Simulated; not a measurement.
# Ca2H2I2, a composed functional: a self-consistent calculation at fixed positions

Program: an electronic-structure code (development build), plane waves with its own PAW datasets. The cell is strained, with displaced atoms. It was generated, and needn't be a real material.

## Input

Lengths are in Å, energies in eV and positions fractional. Keys for the starting density, mixing and convergence are left out.

```yaml
crystal:
  lattice:
    - [4.138108, 0.004737, 0.107484]
    - [0.004737, 4.030889, 0.086157]
    - [0.236063, 0.189223, 9.132003]
  atoms:
    - { symbol: Ca, position: [0.014388, 0.488898, 0.137611] }
    - { symbol: Ca, position: [0.575231, 0.971127, 0.855745] }
    - { symbol: H, position: [0.930215, 0.012937, 0.01091] }
    - { symbol: H, position: [0.439588, 0.461, 0.975929] }
    - { symbol: I, position: [0.99471, 0.51011, 0.691378] }
    - { symbol: I, position: [0.514483, 0.997866, 0.334122] }
kpoints:
  mp_grid: { grid: [4, 5, 2], shift: [0.5, 0.5, 0.5] }
magnetization:
  spin_polarized: false
scf:
  occupations: { method: fermi_dirac }
  lower_state_search: "off"
hamiltonian:
  pseudopotentials: { kind: paw }
  xc: { exchange: { rpw86: 0.54, pbe: 0.46 }, correlation: pbe }
basis:
  ecutwfc: 420
```

## Result

- Free energy: -18775.1064 eV per cell, -3129.1844 eV per atom (its zero depends on the PAW datasets)
- Energy extrapolated to zero smearing: -18775.1064 eV per cell
- Valence electrons: 56
- k-points at the start of the run: 20
- Spin: not polarised

Electrons near each atom are the smooth valence density's integral over a sphere (radii in Å: Ca 1.40, H 0.66, I 1.40). The spheres may overlap, only waves up to 11 Å⁻¹ are summed, and the values aren't ionic charges.

| Atom | Electrons |
|---|---|
| Ca 1 | 8.35 |
| Ca 2 | 8.45 |
| H 3 | 0.67 |
| H 4 | 0.66 |
| I 5 | 15.16 |
| I 6 | 15.11 |

Long-wave Fourier components of the smooth valence density, as its integral over the cell times exp(-iG·r), in electrons:

| h k l | d, Å | Re | Im |
|---|---|---|---|
| 0 0 1 | 9.117 | -0.28 | 1.42 |
| 0 0 2 | 4.558 | -17.4 | 2.74 |
| 1 0 0 | 4.134 | 0.74 | 4.23 |
| 0 1 0 | 4.028 | -0.04 | 1.41 |
| 1 0 1 | 3.840 | 0.14 | 12.8 |
| 0 1 1 | 3.743 | -3.80 | -11.9 |
| 1 0 -1 | 3.694 | 4.46 | -10.9 |
| 0 1 -1 | 3.629 | -0.10 | 11.3 |
| 1 0 2 | 3.144 | -5.86 | -28.6 |
| 0 1 2 | 3.083 | 1.13 | 25.7 |
| 0 0 3 | 3.039 | 10.8 | -5.18 |
| 1 0 -2 | 2.986 | 1.21 | 24.9 |
| 0 1 -2 | 2.958 | 3.09 | -26.7 |
| 1 1 0 | 2.886 | -28.7 | 3.49 |

This state isn't known to be the ground state.
